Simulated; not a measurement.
# FeNi2S4, PBEsol +U with spin-orbit coupling: a self-consistent calculation at fixed positions

Program: an electronic-structure code (development build), plane waves with its own PAW datasets. The cell is a known structure type with other elements put in, at an estimated volume. It was generated, and needn't be a real material.

## Input

Lengths are in Å, energies in eV and positions fractional. Keys for the starting density, mixing and convergence are left out.

```yaml
crystal:
  lattice:
    - [0.0, 3.387941, 0.0]
    - [2.923733, -1.69397, 5.888718]
    - [5.868028, 0.0, 0.0]
  atoms:
    - { symbol: Fe, position: [0.0, 0.0, 0.0], spin: 4, spin_axis: [0.27489, 0.45239, -0.8484] }
    - { symbol: Ni, position: [0.25, 0.5, 0.75], spin: 2, spin_axis: [0.27489, 0.45239, -0.8484] }
    - { symbol: Ni, position: [0.75, 0.5, 0.25], spin: 2, spin_axis: [0.27489, 0.45239, -0.8484] }
    - { symbol: S, position: [0.375, 0.75, 0.95833] }
    - { symbol: S, position: [0.625, 0.25, 0.04167] }
    - { symbol: S, position: [0.875, 0.75, 0.45833] }
    - { symbol: S, position: [0.125, 0.25, 0.54167] }
kpoints:
  mp_grid: { grid: [6, 3, 4], shift: [0.0, 0.5, 0.0] }
magnetization:
  noncollinear: true
  spin_orbit: true
scf:
  occupations: { method: fermi_dirac }
hamiltonian:
  pseudopotentials: { kind: paw_fr }
  xc: pbesol
  hubbard:
    sites:
      - { species: Fe, l: d, u_eff: 2.0 }
      - { species: Ni, l: d, u_eff: 2.66 }
    projectors: all-electron-ortho-atomic
basis:
  ecutwfc: 420
```

## Result

- Free energy: -19597.0579 eV per cell, -2799.5797 eV per atom (its zero depends on the PAW datasets)
- Energy extrapolated to zero smearing: -19597.0026 eV per cell
- Valence electrons: 76
- k-points at the start of the run: 38
- Spin: spinor wavefunctions
- Total spin moment of the cell: about (-0.8, 0.0, -1.4) μB

Electrons near each atom are the smooth valence density's integral over a sphere (radii in Å: Fe 1.40, Ni 1.38, S 1.32). The spheres may overlap, only waves up to 11 Å⁻¹ are summed, and the values aren't ionic charges. The spin moments are the program's own, under a smooth weight round each atom that overlaps its neighbours', so an atom can show some of a neighbour's spin and they needn't add up to the total.

| Atom | Electrons | Spin moment (x, y, z), μB |
|---|---|---|
| Fe 1 | 15.41 | -1.61, 0.05, -2.76 |
| Ni 2 | 17.49 | 0.48, -0.01, 0.81 |
| Ni 3 | 17.49 | 0.48, -0.01, 0.81 |
| S 4 | 5.34 | -0.03, 0.00, -0.05 |
| S 5 | 5.34 | -0.03, 0.00, -0.05 |
| S 6 | 5.21 | -0.02, 0.00, -0.03 |
| S 7 | 5.21 | -0.02, 0.00, -0.03 |

Eigenvalues of the Hubbard occupation matrices (spin and orbital together):

- Fe 1 3d: 0.13 0.20 0.36 0.38 0.44 0.96 0.96 0.99 0.99 1.00
- Ni 2 3d: 0.43 0.44 0.93 0.94 0.98 0.98 0.98 0.98 0.99 0.99
- Ni 3 3d: 0.43 0.44 0.93 0.94 0.98 0.98 0.98 0.98 0.99 0.99

Long-wave Fourier components of the smooth valence density, as its integral over the cell times exp(-iG·r), in electrons:

| h k l | d, Å | Re | Im |
|---|---|---|---|
| 0 1 0 | 5.889 | -18.7 | 0.00 |
| 0 0 1 | 5.256 | 13.9 | 0.00 |
| 0 1 1 | 5.248 | 14.0 | 0.00 |
| 0 1 -1 | 3.266 | 11.8 | 0.00 |
| 0 2 1 | 3.260 | 11.7 | 0.00 |
| 1 0 0 | 3.256 | 11.7 | 0.00 |
| 1 -1 0 | 3.256 | 11.7 | 0.00 |
| 0 2 0 | 2.944 | 28.1 | 0.00 |
| 1 0 1 | 2.934 | 33.0 | 0.00 |
| 1 -1 -1 | 2.934 | 33.0 | 0.00 |
| 0 1 2 | 2.934 | 33.0 | 0.00 |
| 0 0 2 | 2.628 | -8.07 | 0.00 |
| 1 0 -1 | 2.627 | -21.6 | 0.00 |
| 1 -1 1 | 2.627 | -21.6 | 0.00 |

This state isn't known to be the ground state.
